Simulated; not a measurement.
# B3N6NaSr4, r2SCAN: a self-consistent calculation at fixed positions

Program: an electronic-structure code (development build), plane waves with its own PAW datasets. The cell is a known structure type with other elements put in, at an estimated volume, with no exact symmetry. It was generated, and needn't be a real material.

## Input

Lengths are in Å, energies in eV and positions fractional. Keys for the starting density, mixing and convergence are left out.

```yaml
crystal:
  lattice:
    - [-3.83411309, 3.74064658, 3.72035519]
    - [3.80112673, -3.7419075, 3.68863074]
    - [3.74084809, 3.6486425, -3.7216171]
  atoms:
    - { symbol: B, position: [0.000694, 0.493469, 0.500969] }
    - { symbol: B, position: [0.498344, 0.999969, 0.495543] }
    - { symbol: B, position: [0.509462, 0.500561, 0.996302] }
    - { symbol: "N", position: [0.009196, 0.326714, 0.330248] }
    - { symbol: "N", position: [0.323739, 0.997459, 0.325506] }
    - { symbol: "N", position: [0.009093, 0.680837, 0.680556] }
    - { symbol: "N", position: [0.679983, 0.004931, 0.686099] }
    - { symbol: "N", position: [0.325157, 0.318117, 0.994945] }
    - { symbol: "N", position: [0.673834, 0.675761, 0.992416] }
    - { symbol: Na, position: [0.001841, 0.999072, 0.001567] }
    - { symbol: Sr, position: [0.499111, 0.497691, 0.49974] }
    - { symbol: Sr, position: [0.508504, 0.997776, 0.000902] }
    - { symbol: Sr, position: [0.99815, 0.002753, 0.489796] }
    - { symbol: Sr, position: [0.005298, 0.50391, 0.996349] }
kpoints:
  mp_grid: { grid: [4, 4, 4], shift: [0.0, 0.0, 0.5] }
magnetization:
  spin_polarized: false
scf:
  occupations: { method: fermi_dirac, width: 0.0167 }
  lower_state_search: "off"
hamiltonian:
  pseudopotentials: { kind: paw }
  xc: r2scan
basis:
  ecutwfc: 500
```

## Result

- Free energy: -18504.7239 eV per cell, -1321.7660 eV per atom (its zero depends on the PAW datasets)
- Energy extrapolated to zero smearing: -18504.7239 eV per cell
- Valence electrons: 88
- k-points at the start of the run: 32
- Spin: not polarised

Electrons near each atom are the smooth valence density's integral over a sphere (radii in Å: B 1.15, N 1.02, Na 1.40, Sr 1.40). The spheres may overlap, only waves up to 11 Å⁻¹ are summed, and the values aren't ionic charges.

| Atom | Electrons |
|---|---|
| B 1 | 4.52 |
| B 2 | 4.68 |
| B 3 | 4.66 |
| N 4 | 5.19 |
| N 5 | 5.23 |
| N 6 | 5.11 |
| N 7 | 5.11 |
| N 8 | 5.10 |
| N 9 | 5.23 |
| Na 10 | 8.58 |
| Sr 11 | 8.08 |
| Sr 12 | 8.08 |
| Sr 13 | 8.08 |
| Sr 14 | 8.08 |

Long-wave Fourier components of the smooth valence density, as its integral over the cell times exp(-iG·r), in electrons:

| h k l | d, Å | Re | Im |
|---|---|---|---|
| 1 -1 0 | 5.344 | 6.76 | 0.53 |
| 1 0 -1 | 5.308 | 6.73 | 0.95 |
| 0 1 0 | 5.261 | 6.99 | -0.04 |
| 0 1 -1 | 5.233 | 7.05 | 1.56 |
| 1 0 0 | 5.230 | 6.78 | -0.31 |
| 0 0 1 | 5.212 | 6.96 | 0.27 |
| 1 -1 -1 | 3.770 | 0.56 | 0.34 |
| 1 1 -1 | 3.704 | 0.55 | 0.74 |
| 1 -1 1 | 3.694 | 0.54 | -0.59 |
| 2 -1 -1 | 3.094 | -6.03 | 0.20 |
| 1 -2 0 | 3.075 | -5.60 | 0.68 |
| 2 -1 0 | 3.057 | -5.77 | 0.35 |
| 2 0 -1 | 3.053 | -5.52 | -0.66 |
| 1 -2 1 | 3.049 | -4.94 | 0.22 |

This state isn't known to be the ground state.
